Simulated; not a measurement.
# SrMg2Sb2, r2SCAN: a self-consistent calculation at fixed positions

Program: an electronic-structure code (development build), plane waves with its own PAW datasets. The cell is a known structure type with other elements put in, at an estimated volume. It was generated, and needn't be a real material.

## Input

Lengths are in Å, energies in eV and positions fractional. Keys for the starting density, mixing and convergence are left out.

```yaml
crystal:
  lattice:
    - [4.809187, 0.0, 0.0]
    - [-2.404594, 4.16488, 0.0]
    - [0.0, 0.0, 7.822669]
  atoms:
    - { symbol: Sr, position: [0.0, 0.0, 0.0] }
    - { symbol: Mg, position: [0.3333, 0.6667, 0.6315] }
    - { symbol: Mg, position: [0.6667, 0.3333, 0.3685] }
    - { symbol: Sb, position: [0.3333, 0.6667, 0.246] }
    - { symbol: Sb, position: [0.6667, 0.3333, 0.754] }
kpoints:
  mp_grid: { grid: [4, 4, 3], shift: [0.0, 0.0, 0.5] }
magnetization:
  spin_polarized: false
scf:
  occupations: { method: fermi_dirac }
  lower_state_search: "off"
hamiltonian:
  pseudopotentials: { kind: paw }
  xc: r2scan
basis:
  ecutwfc: 500
```

## Result

- Free energy: -20410.7543 eV per cell, -4082.1509 eV per atom (its zero depends on the PAW datasets)
- Energy extrapolated to zero smearing: -20410.7542 eV per cell
- Valence electrons: 60
- k-points at the start of the run: 17
- Spin: not polarised

Electrons near each atom are the smooth valence density's integral over a sphere (radii in Å: Sr 1.40, Mg 1.40, Sb 1.40). The spheres may overlap, only waves up to 11 Å⁻¹ are summed, and the values aren't ionic charges.

| Atom | Electrons |
|---|---|
| Sr 1 | 7.98 |
| Mg 2 | 8.77 |
| Mg 3 | 8.77 |
| Sb 4 | 13.25 |
| Sb 5 | 13.25 |

Long-wave Fourier components of the smooth valence density, as its integral over the cell times exp(-iG·r), in electrons:

| h k l | d, Å | Re | Im |
|---|---|---|---|
| 0 0 1 | 7.823 | -3.28 | 0.00 |
| 1 0 0 | 4.165 | -13.0 | 0.00 |
| 0 1 0 | 4.165 | -13.0 | 0.00 |
| 1 -1 0 | 4.165 | -13.0 | 0.00 |
| 0 0 2 | 3.911 | -17.0 | 0.00 |
| 1 0 1 | 3.676 | 2.23 | 0.00 |
| 1 0 -1 | 3.676 | 18.9 | 0.00 |
| 0 1 1 | 3.676 | 18.9 | 0.00 |
| 0 1 -1 | 3.676 | 2.23 | 0.00 |
| 1 -1 1 | 3.676 | 18.9 | 0.00 |
| 1 -1 -1 | 3.676 | 2.24 | 0.00 |
| 0 1 2 | 2.851 | 26.0 | 0.00 |
| 0 1 -2 | 2.851 | 0.76 | 0.00 |
| 1 0 2 | 2.851 | 0.76 | 0.00 |

This state isn't known to be the ground state.
